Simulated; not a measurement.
# Zr3SiO8, PBEsol: a self-consistent calculation at fixed positions

Program: an electronic-structure code (development build), plane waves with its own PAW datasets. The cell is a known structure type with other elements put in, then strained and with its atoms displaced. It was generated, and needn't be a real material.

## Input

Lengths are in Å, energies in eV and positions fractional. Keys for the starting density, mixing and convergence are left out.

```yaml
crystal:
  lattice:
    - [0.084742, 5.043966, 0.08059]
    - [5.038007, 0.084742, -0.013731]
    - [2.575712, 2.480205, -5.257136]
  atoms:
    - { symbol: Zr, position: [0.511602, 0.525116, 0.018934] }
    - { symbol: Zr, position: [0.738506, 0.26339, 0.511315] }
    - { symbol: Zr, position: [0.232066, 0.734918, 0.508729] }
    - { symbol: Si, position: [0.990343, 0.995045, 0.999144] }
    - { symbol: O, position: [0.559564, 0.563274, 0.320872] }
    - { symbol: O, position: [0.429263, 0.828573, 0.702836] }
    - { symbol: O, position: [0.122982, 0.14425, 0.311484] }
    - { symbol: O, position: [0.848921, 0.474262, 0.689317] }
    - { symbol: O, position: [0.321534, 0.308307, 0.826868] }
    - { symbol: O, position: [0.698218, 0.092743, 0.195269] }
    - { symbol: O, position: [0.878239, 0.884863, 0.81811] }
    - { symbol: O, position: [0.123415, 0.700052, 0.202063] }
kpoints:
  mp_grid: { grid: [4, 4, 4], shift: [0.0, 0.0, 0.0] }
magnetization:
  spin_polarized: false
scf:
  occupations: { method: tetrahedron }
  lower_state_search: "off"
hamiltonian:
  pseudopotentials: { kind: paw }
  xc: pbesol
basis:
  ecutwfc: 420
```

## Result

- Free energy: -17511.2539 eV per cell, -1459.2712 eV per atom (its zero depends on the PAW datasets)
- Valence electrons: 88
- k-points at the start of the run: 36
- Spin: not polarised

Electrons near each atom are the smooth valence density's integral over a sphere (radii in Å: Zr 1.40, Si 1.40, O 0.95). The spheres may overlap, only waves up to 11 Å⁻¹ are summed, and the values aren't ionic charges.

| Atom | Electrons |
|---|---|
| Zr 1 | 10.06 |
| Zr 2 | 10.28 |
| Zr 3 | 10.40 |
| Si 4 | 4.81 |
| O 5 | 5.86 |
| O 6 | 5.73 |
| O 7 | 5.71 |
| O 8 | 5.79 |
| O 9 | 5.64 |
| O 10 | 5.72 |
| O 11 | 5.78 |
| O 12 | 5.74 |

Long-wave Fourier components of the smooth valence density, as its integral over the cell times exp(-iG·r), in electrons:

| h k l | d, Å | Re | Im |
|---|---|---|---|
| 0 0 1 | 5.288 | -6.50 | -0.17 |
| 1 0 0 | 4.607 | -5.16 | 1.18 |
| 0 1 1 | 4.558 | -2.93 | -0.34 |
| 0 1 0 | 4.536 | -7.05 | 3.73 |
| 1 0 1 | 4.494 | -5.97 | -0.25 |
| 1 1 1 | 3.624 | -4.48 | -0.53 |
| 1 -1 0 | 3.504 | -1.57 | 0.19 |
| 1 1 0 | 3.016 | 19.2 | -0.20 |
| 1 1 2 | 2.964 | 15.6 | -2.86 |
| 1 -1 -1 | 2.957 | 16.1 | 2.79 |
| 1 0 -1 | 2.933 | -2.12 | 0.55 |
| 0 1 2 | 2.897 | -1.71 | 0.13 |
| 1 -1 1 | 2.886 | 19.4 | 0.95 |
| 0 1 -1 | 2.880 | 1.42 | 1.17 |

This state isn't known to be the ground state.
